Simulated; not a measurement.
# Yb2Mg4, a composed functional: a self-consistent calculation at fixed positions

Program: an electronic-structure code (development build), plane waves with its own PAW datasets. The cell is a known structure type with other elements put in, then strained and with its atoms displaced. It was generated, and needn't be a real material.

## Input

Lengths are in Å, energies in eV and positions fractional. Keys for the starting density, mixing and convergence are left out.

```yaml
crystal:
  lattice:
    - [0.06309, 4.035631, 4.110118]
    - [4.210447, 0.117003, 4.056206]
    - [4.385007, 4.156278, -0.057557]
  atoms:
    - { symbol: Yb, position: [0.027922, 0.974809, 0.99717] }
    - { symbol: Yb, position: [0.279457, 0.278838, 0.232173] }
    - { symbol: Mg, position: [0.610402, 0.63381, 0.565607] }
    - { symbol: Mg, position: [0.067952, 0.592497, 0.690467] }
    - { symbol: Mg, position: [0.663802, 0.605911, 0.162726] }
    - { symbol: Mg, position: [0.539465, 0.132949, 0.708894] }
kpoints:
  mp_grid: { grid: [4, 4, 4], shift: [0.5, 0.0, 0.0] }
magnetization:
  spin_polarized: false
scf:
  occupations: { method: fermi_dirac }
  lower_state_search: standard
hamiltonian:
  pseudopotentials: { kind: paw }
  xc: { exchange: r2scan, correlation: pbesol }
basis:
  ecutwfc: 500
```

## Result

- Free energy: -35346.6725 eV per cell, -5891.1121 eV per atom (its zero depends on the PAW datasets)
- Energy extrapolated to zero smearing: -35346.5513 eV per cell
- Valence electrons: 88
- k-points at the start of the run: 32
- Spin: not polarised

Electrons near each atom are the smooth valence density's integral over a sphere (radii in Å: Yb 1.40, Mg 1.40). The spheres may overlap, only waves up to 11 Å⁻¹ are summed, and the values aren't ionic charges.

| Atom | Electrons |
|---|---|
| Yb 1 | 22.03 |
| Yb 2 | 22.02 |
| Mg 3 | 9.08 |
| Mg 4 | 9.05 |
| Mg 5 | 9.12 |
| Mg 6 | 9.07 |

Long-wave Fourier components of the smooth valence density, as its integral over the cell times exp(-iG·r), in electrons:

| h k l | d, Å | Re | Im |
|---|---|---|---|
| 0 0 1 | 4.907 | 13.9 | -7.47 |
| 1 1 1 | 4.821 | 9.34 | 11.4 |
| 1 0 0 | 4.722 | 4.72 | -12.0 |
| 0 1 0 | 4.644 | 2.46 | -6.64 |
| 0 1 1 | 4.260 | 6.10 | 3.95 |
| 1 1 0 | 4.111 | -7.64 | 4.39 |
| 1 0 1 | 4.033 | 7.73 | -1.68 |
| 1 1 2 | 3.016 | 34.6 | -8.65 |
| 1 0 -1 | 2.998 | 29.8 | -8.58 |
| 1 2 1 | 2.920 | 30.3 | -5.28 |
| 2 1 1 | 2.879 | 29.9 | -16.9 |
| 0 1 -1 | 2.878 | 30.4 | -6.85 |
| 1 -1 0 | 2.848 | 31.6 | -11.6 |
| 0 1 2 | 2.609 | 21.0 | 30.4 |

This state isn't known to be the ground state.
